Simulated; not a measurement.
# Pb2Br2F2, PBEsol with spin-orbit coupling: a self-consistent calculation at fixed positions

Program: an electronic-structure code (development build), plane waves with its own PAW datasets. The cell matches entry 1010469 of the Crystallography Open Database, at 0.970 times its volume per atom.

## Input

Lengths are in Å, energies in eV and positions fractional. Keys for the starting density, mixing and convergence are left out.

```yaml
crystal:
  lattice:
    - [4.13746061, 0.0, 0.0]
    - [0.0, 4.13746061, 0.0]
    - [0.0, 0.0, 7.51275742]
  atoms:
    - { symbol: Pb, position: [0.0, 0.5, 0.195] }
    - { symbol: Pb, position: [0.5, 0.0, 0.805] }
    - { symbol: Br, position: [0.0, 0.5, 0.65] }
    - { symbol: Br, position: [0.5, 0.0, 0.35] }
    - { symbol: F, position: [0.5, 0.5, 0.0] }
    - { symbol: F, position: [0.0, 0.0, 0.0] }
kpoints:
  mp_grid: { grid: [4, 4, 3], shift: [0.0, 0.0, 0.5] }
magnetization:
  noncollinear: true
  spin_orbit: true
scf:
  occupations: { method: cold, width: 0.1462 }
hamiltonian:
  pseudopotentials: { kind: paw_fr }
  xc: pbesol
basis:
  ecutwfc: 420
```

## Result

- Free energy: -30663.6547 eV per cell, -5110.6091 eV per atom (its zero depends on the PAW datasets)
- Energy extrapolated to zero smearing: -30663.6547 eV per cell
- Valence electrons: 56
- k-points at the start of the run: 12
- Spin: spinor wavefunctions, with every site's spin moment under 0.01 μB

Electrons near each atom are the smooth valence density's integral over a sphere (radii in Å: Pb 1.40, Br 1.40, F 0.96). The spheres may overlap, only waves up to 11 Å⁻¹ are summed, and the values aren't ionic charges.

| Atom | Electrons |
|---|---|
| Pb 1 | 11.78 |
| Pb 2 | 11.78 |
| Br 3 | 6.05 |
| Br 4 | 6.05 |
| F 5 | 6.65 |
| F 6 | 6.65 |

Long-wave Fourier components of the smooth valence density, as its integral over the cell times exp(-iG·r), in electrons:

| h k l | d, Å | Re | Im |
|---|---|---|---|
| 0 0 1 | 7.513 | 14.7 | 0.00 |
| 0 0 2 | 3.756 | -4.37 | 0.00 |
| 0 1 1 | 3.624 | 0.00 | 10.3 |
| 0 1 -1 | 3.624 | 0.00 | -10.3 |
| 1 0 1 | 3.624 | 0.00 | -10.3 |
| 1 0 -1 | 3.624 | 0.00 | 10.3 |
| 1 1 0 | 2.926 | -9.13 | 0.00 |
| 1 -1 0 | 2.926 | -9.13 | 0.00 |
| 0 1 2 | 2.781 | 0.00 | 13.4 |
| 0 1 -2 | 2.781 | 0.00 | -13.4 |
| 1 0 2 | 2.781 | 0.00 | -13.4 |
| 1 0 -2 | 2.781 | 0.00 | 13.4 |
| 1 1 1 | 2.726 | 8.58 | 0.00 |
| 1 1 -1 | 2.726 | 8.58 | 0.00 |

This state isn't known to be the ground state.
